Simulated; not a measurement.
# S6C2, PBE: a self-consistent calculation at fixed positions

Program: an electronic-structure code (development build), plane waves with its own PAW datasets. The cell is a known structure type with other elements put in, at an estimated volume. It was generated, and needn't be a real material.

## Input

Lengths are in Å, energies in eV and positions fractional. Keys for the starting density, mixing and convergence are left out.

```yaml
crystal:
  lattice:
    - [2.559315, -1.830941, -4.62878]
    - [0.0, 3.146805, -4.62878]
    - [3.561086, 1.830941, 4.62878]
  atoms:
    - { symbol: S, position: [0.917, 0.583, 0.75] }
    - { symbol: S, position: [0.25, 0.917, 0.75] }
    - { symbol: S, position: [0.583, 0.25, 0.75] }
    - { symbol: S, position: [0.083, 0.417, 0.25] }
    - { symbol: S, position: [0.75, 0.083, 0.25] }
    - { symbol: S, position: [0.417, 0.75, 0.25] }
    - { symbol: C, position: [0.0, 0.0, 0.0] }
    - { symbol: C, position: [0.5, 0.5, 0.5] }
kpoints:
  mp_grid: { grid: [4, 4, 4], shift: [0.0, 0.0, 0.5] }
magnetization:
  spin_polarized: false
scf:
  occupations: { method: gaussian, width: 0.0279 }
  lower_state_search: "off"
hamiltonian:
  pseudopotentials: { kind: paw }
  xc: pbe
basis:
  ecutwfc: 420
```

## Result

- Free energy: -5899.8402 eV per cell, -737.4800 eV per atom (its zero depends on the PAW datasets)
- Energy extrapolated to zero smearing: -5899.8378 eV per cell
- Valence electrons: 44
- k-points at the start of the run: 10
- Spin: not polarised

Electrons near each atom are the smooth valence density's integral over a sphere (radii in Å: S 1.32, C 1.06). The spheres may overlap, only waves up to 11 Å⁻¹ are summed, and the values aren't ionic charges.

| Atom | Electrons |
|---|---|
| S 1 | 4.92 |
| S 2 | 4.92 |
| S 3 | 4.92 |
| S 4 | 4.92 |
| S 5 | 4.92 |
| S 6 | 4.92 |
| C 7 | 3.25 |
| C 8 | 3.25 |

Long-wave Fourier components of the smooth valence density, as its integral over the cell times exp(-iG·r), in electrons:

| h k l | d, Å | Re | Im |
|---|---|---|---|
| 1 0 -1 | 4.117 | 5.54 | 0.00 |
| 0 1 -1 | 4.117 | 5.54 | 0.00 |
| 1 1 0 | 4.117 | 5.54 | 0.00 |
| 1 0 1 | 3.038 | 4.31 | 0.00 |
| 0 1 1 | 3.038 | 4.31 | 0.00 |
| 1 1 -2 | 3.038 | 4.31 | 0.00 |
| 1 -1 0 | 2.799 | -2.55 | 0.00 |
| 2 1 -1 | 2.799 | -2.55 | 0.00 |
| 1 2 -1 | 2.799 | -2.55 | 0.00 |
| 0 0 2 | 2.599 | -7.53 | 0.00 |
| 1 2 0 | 2.464 | 8.46 | 0.00 |
| 1 2 -2 | 2.464 | -8.46 | 0.00 |
| 1 -1 1 | 2.464 | 8.46 | 0.00 |
| 1 -1 -1 | 2.464 | -8.46 | 0.00 |

This state isn't known to be the ground state.
